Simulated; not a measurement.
# ZrTe, PBEsol: a self-consistent calculation at fixed positions

Program: an electronic-structure code (development build), plane waves with its own PAW datasets. The cell is a known structure type with other elements put in, at an estimated volume, with no exact symmetry. It was generated, and needn't be a real material.

## Input

Lengths are in Å, energies in eV and positions fractional. Keys for the starting density, mixing and convergence are left out.

```yaml
crystal:
  lattice:
    - [-0.03799743, 2.82498954, 2.79769274]
    - [2.82909734, -0.04367467, 2.80337097]
    - [2.80336999, 2.80493943, -0.01794732]
  atoms:
    - { symbol: Zr, position: [0.463541, 0.542781, 0.499134] }
    - { symbol: Te, position: [0.01706, 0.983623, 0.012788] }
kpoints:
  mp_grid: { grid: [6, 6, 6], shift: [0.5, 0.5, 0.5] }
magnetization:
  spin_polarized: false
scf:
  occupations: { method: methfessel_paxton, width: 0.022 }
  lower_state_search: "off"
hamiltonian:
  pseudopotentials: { kind: paw }
  xc: pbesol
basis:
  ecutwfc: 420
```

## Result

- Free energy: -11030.9756 eV per cell, -5515.4878 eV per atom (its zero depends on the PAW datasets)
- Energy extrapolated to zero smearing: -11030.9756 eV per cell
- Valence electrons: 28
- k-points at the start of the run: 108
- Spin: not polarised

Electrons near each atom are the smooth valence density's integral over a sphere (radii in Å: Zr 1.40, Te 1.40). The spheres may overlap, only waves up to 11 Å⁻¹ are summed, and the values aren't ionic charges.

| Atom | Electrons |
|---|---|
| Zr 1 | 10.24 |
| Te 2 | 14.49 |

Long-wave Fourier components of the smooth valence density, as the integral over the cell of the density times exp(-iG·r), in electrons:

| h k l | d, Å | Re | Im |
|---|---|---|---|
| 0 1 0 | 3.293 | 3.77 | 2.85 |
| 1 0 0 | 3.284 | 3.70 | -2.62 |
| 0 0 1 | 3.254 | 3.54 | -0.86 |
| 1 1 1 | 3.226 | 3.54 | -0.63 |
| 1 0 1 | 2.836 | 14.1 | -0.35 |
| 0 1 1 | 2.835 | 14.2 | -1.25 |
| 1 1 0 | 2.809 | 14.3 | -0.26 |
| 1 -1 0 | 2.028 | 8.83 | 0.26 |
| 0 1 -1 | 2.004 | 8.96 | 0.25 |
| 1 0 -1 | 2.000 | 9.07 | 0.54 |
| 1 2 1 | 1.991 | 8.95 | -0.82 |
| 2 1 1 | 1.988 | 8.87 | -0.54 |
| 1 1 2 | 1.983 | 8.92 | -1.06 |
| 1 -1 1 | 1.723 | 2.61 | -2.43 |

This state isn't known to be the ground state.
